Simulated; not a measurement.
# BaBr4, PBE: a self-consistent calculation at fixed positions

Program: an electronic-structure code (development build), plane waves with its own PAW datasets. The system is an isolated atom, molecule or cluster in a periodic box.

## Input

Lengths are in Å, energies in eV and positions fractional. Keys for the starting density, mixing and convergence are left out.

```yaml
crystal:
  lattice:
    - [17.140586, 0.0, 0.0]
    - [0.0, 17.140586, 0.0]
    - [0.0, 0.0, 17.140586]
  atoms:
    - { symbol: Ba, position: [0.5, 0.5, 0.5] }
    - { symbol: Br, position: [0.693748178, 0.5, 0.5] }
    - { symbol: Br, position: [0.5, 0.693748178, 0.5] }
    - { symbol: Br, position: [0.306251822, 0.5, 0.5] }
    - { symbol: Br, position: [0.5, 0.306251822, 0.5] }
kpoints:
  mp_grid: { grid: [1, 1, 1], shift: [0.0, 0.0, 0.0] }
magnetization:
  spin_polarized: false
scf:
  occupations: { method: cold, width: 0.0312 }
  lower_state_search: "off"
hamiltonian:
  pseudopotentials: { kind: paw }
  xc: pbe
basis:
  ecutwfc: 420
```

## Result

- Free energy: -17084.9291 eV per cell, -3416.9858 eV per atom (its zero depends on the PAW datasets)
- Energy extrapolated to zero smearing: -17084.9305 eV per cell
- Valence electrons: 38
- k-points at the start of the run: 1
- Spin: not polarised

Electrons near each atom are the smooth valence density's integral over a sphere (radii in Å: Ba 1.40, Br 1.40). The spheres may overlap, only waves up to 11 Å⁻¹ are summed, and the values aren't ionic charges.

| Atom | Electrons |
|---|---|
| Ba 1 | 7.27 |
| Br 2 | 5.88 |
| Br 3 | 5.88 |
| Br 4 | 5.88 |
| Br 5 | 5.88 |

Long-wave Fourier components of the smooth valence density, as its integral over the cell times exp(-iG·r), in electrons:

| h k l | d, Å | Re | Im |
|---|---|---|---|
| 0 0 1 | 17.141 | -36.9 | 0.00 |
| 0 1 0 | 17.141 | -27.7 | 0.00 |
| 1 0 0 | 17.141 | -27.7 | 0.00 |
| 0 1 1 | 12.120 | 26.9 | 0.00 |
| 0 1 -1 | 12.120 | 26.9 | 0.00 |
| 1 0 1 | 12.120 | 26.9 | 0.00 |
| 1 0 -1 | 12.120 | 26.9 | 0.00 |
| 1 1 0 | 12.120 | 18.0 | 0.00 |
| 1 -1 0 | 12.120 | 18.0 | 0.00 |
| 1 1 1 | 9.896 | -17.4 | 0.00 |
| 1 1 -1 | 9.896 | -17.4 | 0.00 |
| 1 -1 1 | 9.896 | -17.4 | 0.00 |
| 1 -1 -1 | 9.896 | -17.4 | 0.00 |
| 0 0 2 | 8.570 | 33.8 | 0.00 |

This state isn't known to be the ground state.
